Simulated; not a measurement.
# Br4Pd2, PBE: a self-consistent calculation at fixed positions

Program: an electronic-structure code (development build), plane waves with its own PAW datasets. The cell is a known structure type with other elements put in, at an estimated volume. It was generated, and needn't be a real material.

## Input

Lengths are in Å, energies in eV and positions fractional. Keys for the starting density, mixing and convergence are left out.

```yaml
crystal:
  lattice:
    - [0.0, 0.0, 5.789126]
    - [5.816281, 0.0, 0.0]
    - [2.90814, 5.433507, -2.894563]
  atoms:
    - { symbol: Br, position: [0.11501, 0.09919, 0.23002] }
    - { symbol: Br, position: [0.88499, 0.90081, 0.76998] }
    - { symbol: Br, position: [0.38499, 0.32921, 0.76998] }
    - { symbol: Br, position: [0.61501, 0.67079, 0.23002] }
    - { symbol: Pd, position: [0.25, 0.0, 0.0] }
    - { symbol: Pd, position: [0.75, 0.0, 0.0] }
kpoints:
  mp_grid: { grid: [4, 4, 4], shift: [0.0, 0.0, 0.5] }
magnetization:
  spin_polarized: false
scf:
  occupations: { method: gaussian, width: 0.0843 }
  lower_state_search: "off"
hamiltonian:
  pseudopotentials: { kind: paw }
  xc: pbe
basis:
  ecutwfc: 420
```

## Result

- Free energy: -25076.1655 eV per cell, -4179.3609 eV per atom (its zero depends on the PAW datasets)
- Energy extrapolated to zero smearing: -25076.1470 eV per cell
- Valence electrons: 64
- k-points at the start of the run: 17
- Spin: not polarised

Electrons near each atom are the smooth valence density's integral over a sphere (radii in Å: Br 1.40, Pd 1.40). The spheres may overlap, only waves up to 11 Å⁻¹ are summed, and the values aren't ionic charges.

| Atom | Electrons |
|---|---|
| Br 1 | 6.35 |
| Br 2 | 6.35 |
| Br 3 | 6.35 |
| Br 4 | 6.35 |
| Pd 5 | 17.83 |
| Pd 6 | 17.83 |

Long-wave Fourier components of the smooth valence density, as its integral over the cell times exp(-iG·r), in electrons:

| h k l | d, Å | Re | Im |
|---|---|---|---|
| 0 0 1 | 5.434 | 33.6 | 0.00 |
| 0 1 1 | 5.128 | 33.8 | 0.00 |
| 0 1 0 | 5.128 | 33.8 | 0.00 |
| 1 1 1 | 3.274 | -12.6 | 0.00 |
| 1 -1 0 | 3.274 | 12.6 | 0.00 |
| 1 -1 -2 | 3.274 | -12.6 | 0.00 |
| 1 1 -1 | 3.274 | 12.6 | 0.00 |
| 0 1 2 | 3.075 | 22.0 | 0.00 |
| 0 1 -1 | 3.075 | 22.0 | 0.00 |
| 0 2 1 | 2.908 | 13.2 | 0.00 |
| 2 0 -1 | 2.895 | -12.0 | 0.00 |
| 0 0 2 | 2.717 | 12.6 | 0.00 |
| 0 2 2 | 2.564 | 19.2 | 0.00 |
| 0 2 0 | 2.564 | 19.2 | 0.00 |

This state isn't known to be the ground state.
